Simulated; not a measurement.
# Mn4Ge4Fe4, PBE: a self-consistent calculation at fixed positions

Program: an electronic-structure code (development build), plane waves with its own PAW datasets. The cell is a known structure type with other elements put in, then strained and with its atoms displaced. It was generated, and needn't be a real material.

## Input

Lengths are in Å, energies in eV and positions fractional. Keys for the starting density, mixing and convergence are left out.

```yaml
crystal:
  lattice:
    - [6.233717, -0.011897, -0.101386]
    - [-0.006937, 3.550242, 2.7e-05]
    - [-0.11761, 5.5e-05, 7.240984]
  atoms:
    - { symbol: Mn, position: [0.150911, 0.262681, 0.058144] }
    - { symbol: Mn, position: [0.343636, 0.753939, 0.552514] }
    - { symbol: Mn, position: [0.650007, 0.241278, 0.440022] }
    - { symbol: Mn, position: [0.852781, 0.745027, 0.95527] }
    - { symbol: Ge, position: [0.266436, 0.258715, 0.366379] }
    - { symbol: Ge, position: [0.229829, 0.760366, 0.864935] }
    - { symbol: Ge, position: [0.775545, 0.252797, 0.126855] }
    - { symbol: Ge, position: [0.733899, 0.760069, 0.624802] }
    - { symbol: Fe, position: [0.026034, 0.23738, 0.691065] }
    - { symbol: Fe, position: [0.473381, 0.741709, 0.186377] }
    - { symbol: Fe, position: [0.515455, 0.250655, 0.819239] }
    - { symbol: Fe, position: [0.967807, 0.747128, 0.319249] }
kpoints:
  mp_grid: { grid: [3, 5, 3], shift: [0.5, 0.5, 0.5] }
magnetization:
  spin_polarized: false
scf:
  occupations: { method: fermi_dirac }
  lower_state_search: "off"
hamiltonian:
  pseudopotentials: { kind: paw }
  xc: pbe
basis:
  ecutwfc: 420
```

## Result

- Free energy: -50692.6639 eV per cell, -4224.3887 eV per atom (its zero depends on the PAW datasets)
- Energy extrapolated to zero smearing: -50692.1789 eV per cell
- Valence electrons: 180
- k-points at the start of the run: 23
- Spin: not polarised

Electrons near each atom are the smooth valence density's integral over a sphere (radii in Å: Mn 1.40, Ge 1.40, Fe 1.40). The spheres may overlap, only waves up to 11 Å⁻¹ are summed, and the values aren't ionic charges.

| Atom | Electrons |
|---|---|
| Mn 1 | 14.94 |
| Mn 2 | 14.90 |
| Mn 3 | 14.91 |
| Mn 4 | 14.99 |
| Ge 5 | 13.60 |
| Ge 6 | 13.56 |
| Ge 7 | 13.65 |
| Ge 8 | 13.49 |
| Fe 9 | 15.61 |
| Fe 10 | 15.56 |
| Fe 11 | 15.54 |
| Fe 12 | 15.64 |

Long-wave Fourier components of the smooth valence density, as its integral over the cell times exp(-iG·r), in electrons:

| h k l | d, Å | Re | Im |
|---|---|---|---|
| 0 0 1 | 7.238 | 0.46 | -1.61 |
| 1 0 0 | 6.231 | 1.40 | -1.02 |
| 1 0 -1 | 4.800 | 8.30 | -0.48 |
| 1 0 1 | 4.648 | 12.4 | 0.08 |
| 0 0 2 | 3.619 | -0.97 | 0.85 |
| 0 1 0 | 3.550 | 0.30 | 0.03 |
| 0 1 -1 | 3.188 | -2.13 | -4.94 |
| 0 1 1 | 3.187 | -2.35 | 1.40 |
| 1 0 -2 | 3.175 | -11.8 | 4.14 |
| 2 0 0 | 3.116 | -7.70 | 2.99 |
| 1 -1 0 | 3.090 | 1.13 | 0.61 |
| 1 0 2 | 3.086 | 12.4 | 1.26 |
| 1 1 0 | 3.080 | -0.70 | 1.26 |
| 2 0 -1 | 2.896 | -4.79 | 0.09 |

This state isn't known to be the ground state.
